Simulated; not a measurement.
# O8H2Na4, PBE: a self-consistent calculation at fixed positions

Program: an electronic-structure code (development build), plane waves with its own PAW datasets. The cell is a known structure type with other elements put in, then strained and with its atoms displaced. It was generated, and needn't be a real material.

## Input

Lengths are in Å, energies in eV and positions fractional. Keys for the starting density, mixing and convergence are left out.

```yaml
crystal:
  lattice:
    - [-0.067595, 4.450583, 4.460829]
    - [4.328239, -0.009422, 4.402657]
    - [4.357816, 4.421989, -0.039]
  atoms:
    - { symbol: O, position: [0.274058, 0.250576, 0.289802] }
    - { symbol: O, position: [0.291774, 0.761623, 0.736283] }
    - { symbol: O, position: [0.301714, 0.254051, 0.689706] }
    - { symbol: O, position: [0.753761, 0.304253, 0.710371] }
    - { symbol: O, position: [0.702419, 0.289286, 0.254605] }
    - { symbol: O, position: [0.733501, 0.724069, 0.760051] }
    - { symbol: O, position: [0.254475, 0.702632, 0.263321] }
    - { symbol: O, position: [0.738658, 0.724273, 0.289215] }
    - { symbol: H, position: [0.369279, 0.371148, 0.399469] }
    - { symbol: H, position: [0.627279, 0.620403, 0.642973] }
    - { symbol: Na, position: [0.989685, 0.997239, 0.991796] }
    - { symbol: Na, position: [0.500783, 0.986447, 0.992113] }
    - { symbol: Na, position: [0.000187, 0.012833, 0.479422] }
    - { symbol: Na, position: [0.004503, 0.512216, 0.99198] }
kpoints:
  mp_grid: { grid: [4, 4, 4], shift: [0.0, 0.5, 0.0] }
magnetization:
  spin_polarized: false
scf:
  occupations: { method: fermi_dirac }
  lower_state_search: "off"
hamiltonian:
  pseudopotentials: { kind: paw }
  xc: pbe
basis:
  ecutwfc: 420
```

## Result

- Free energy: -10490.7102 eV per cell, -749.3364 eV per atom (its zero depends on the PAW datasets)
- Energy extrapolated to zero smearing: -10490.2104 eV per cell
- Valence electrons: 86
- k-points at the start of the run: 32
- Spin: not polarised

Electrons near each atom are the smooth valence density's integral over a sphere (radii in Å: O 0.95, H 0.66, Na 1.40). The spheres may overlap, only waves up to 11 Å⁻¹ are summed, and the values aren't ionic charges.

| Atom | Electrons |
|---|---|
| O 1 | 5.24 |
| O 2 | 5.27 |
| O 3 | 5.29 |
| O 4 | 5.27 |
| O 5 | 5.25 |
| O 6 | 5.29 |
| O 7 | 5.26 |
| O 8 | 5.26 |
| H 9 | 0.43 |
| H 10 | 0.38 |
| Na 11 | 8.49 |
| Na 12 | 8.51 |
| Na 13 | 8.47 |
| Na 14 | 8.48 |

Long-wave Fourier components of the smooth valence density, as its integral over the cell times exp(-iG·r), in electrons:

| h k l | d, Å | Re | Im |
|---|---|---|---|
| 1 0 0 | 5.166 | 8.02 | 0.58 |
| 0 0 1 | 5.122 | 7.81 | 0.12 |
| 0 1 0 | 5.076 | 8.24 | 0.90 |
| 1 1 1 | 5.061 | -7.95 | -0.45 |
| 1 1 0 | 4.450 | -0.14 | -1.75 |
| 1 0 1 | 4.441 | 0.23 | 0.84 |
| 0 1 1 | 4.376 | -0.13 | 5.53 |
| 1 0 -1 | 3.155 | 2.47 | 2.80 |
| 2 1 1 | 3.150 | -2.44 | 1.70 |
| 0 1 -1 | 3.137 | 2.46 | 3.70 |
| 1 -1 0 | 3.130 | 1.83 | -2.98 |
| 1 1 2 | 3.104 | -2.33 | -0.29 |
| 1 2 1 | 3.087 | -2.07 | 0.65 |
| 2 1 0 | 2.701 | 18.5 | 1.38 |

This state isn't known to be the ground state.
